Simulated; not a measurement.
# Bi2Ta2S8B2, r2SCAN: a self-consistent calculation at fixed positions

Program: an electronic-structure code (development build), plane waves with its own PAW datasets. The cell is disordered. It was generated, and needn't be a real material.

## Input

Lengths are in Å, energies in eV and positions fractional. Keys for the starting density, mixing and convergence are left out.

```yaml
crystal:
  lattice:
    - [7.176914, -0.144198, -0.629413]
    - [1.034241, 5.568895, -0.926415]
    - [-0.759714, -0.117354, 7.598983]
  atoms:
    - { symbol: Bi, position: [0.070348, 0.254877, 0.919588] }
    - { symbol: Bi, position: [0.608693, 0.992413, 0.3447] }
    - { symbol: Ta, position: [0.006896, 0.803195, 0.597289] }
    - { symbol: Ta, position: [0.178882, 0.272792, 0.368226] }
    - { symbol: S, position: [0.689794, 0.440028, 0.61826] }
    - { symbol: S, position: [0.380546, 0.870042, 0.948828] }
    - { symbol: S, position: [0.724015, 0.972541, 0.006882] }
    - { symbol: S, position: [0.470579, 0.477979, 0.274383] }
    - { symbol: S, position: [0.600655, 0.462024, 0.937257] }
    - { symbol: S, position: [0.961613, 0.672155, 0.153702] }
    - { symbol: S, position: [0.793304, 0.461239, 0.319334] }
    - { symbol: S, position: [0.387083, 0.947059, 0.627861] }
    - { symbol: B, position: [0.239649, 0.790529, 0.326962] }
    - { symbol: B, position: [0.683683, 0.078669, 0.721126] }
kpoints:
  mp_grid: { grid: [3, 3, 3], shift: [0.0, 0.5, 0.5] }
magnetization:
  spin_polarized: false
scf:
  occupations: { method: fermi_dirac }
  lower_state_search: "off"
hamiltonian:
  pseudopotentials: { kind: paw }
  xc: r2scan
basis:
  ecutwfc: 500
```

## Result

- Free energy: -52255.4307 eV per cell, -3732.5308 eV per atom (its zero depends on the PAW datasets)
- Energy extrapolated to zero smearing: -52255.2794 eV per cell
- Valence electrons: 110
- k-points at the start of the run: 14
- Spin: not polarised

Electrons near each atom are the smooth valence density's integral over a sphere (radii in Å: Bi 1.40, Ta 1.40, S 1.32, B 1.15). The spheres may overlap, only waves up to 11 Å⁻¹ are summed, and the values aren't ionic charges.

| Atom | Electrons |
|---|---|
| Bi 1 | 12.65 |
| Bi 2 | 12.66 |
| Ta 3 | 10.62 |
| Ta 4 | 10.66 |
| S 5 | 5.10 |
| S 6 | 5.08 |
| S 7 | 5.13 |
| S 8 | 5.30 |
| S 9 | 5.02 |
| S 10 | 5.19 |
| S 11 | 5.30 |
| S 12 | 5.16 |
| B 13 | 2.26 |
| B 14 | 2.23 |

Long-wave Fourier components of the smooth valence density, as its integral over the cell times exp(-iG·r), in electrons:

| h k l | d, Å | Re | Im |
|---|---|---|---|
| 0 0 1 | 7.400 | -6.90 | -9.52 |
| 1 0 0 | 7.007 | 3.56 | 3.05 |
| 0 1 0 | 5.573 | 8.09 | -5.52 |
| 1 0 -1 | 5.542 | 0.84 | -7.45 |
| 0 1 -1 | 4.857 | -1.91 | -9.98 |
| 1 0 1 | 4.730 | 3.79 | 7.72 |
| 1 1 0 | 4.702 | -12.9 | -4.03 |
| 1 1 -1 | 4.502 | -5.34 | -22.9 |
| 0 1 1 | 4.133 | -6.08 | -2.91 |
| 1 -1 0 | 4.086 | -0.92 | 2.49 |
| 0 0 2 | 3.700 | 3.25 | 15.7 |
| 1 -1 1 | 3.623 | 8.60 | 11.7 |
| 1 1 1 | 3.589 | 8.23 | 0.67 |
| 1 -1 -1 | 3.532 | -3.11 | 9.94 |

This state isn't known to be the ground state.
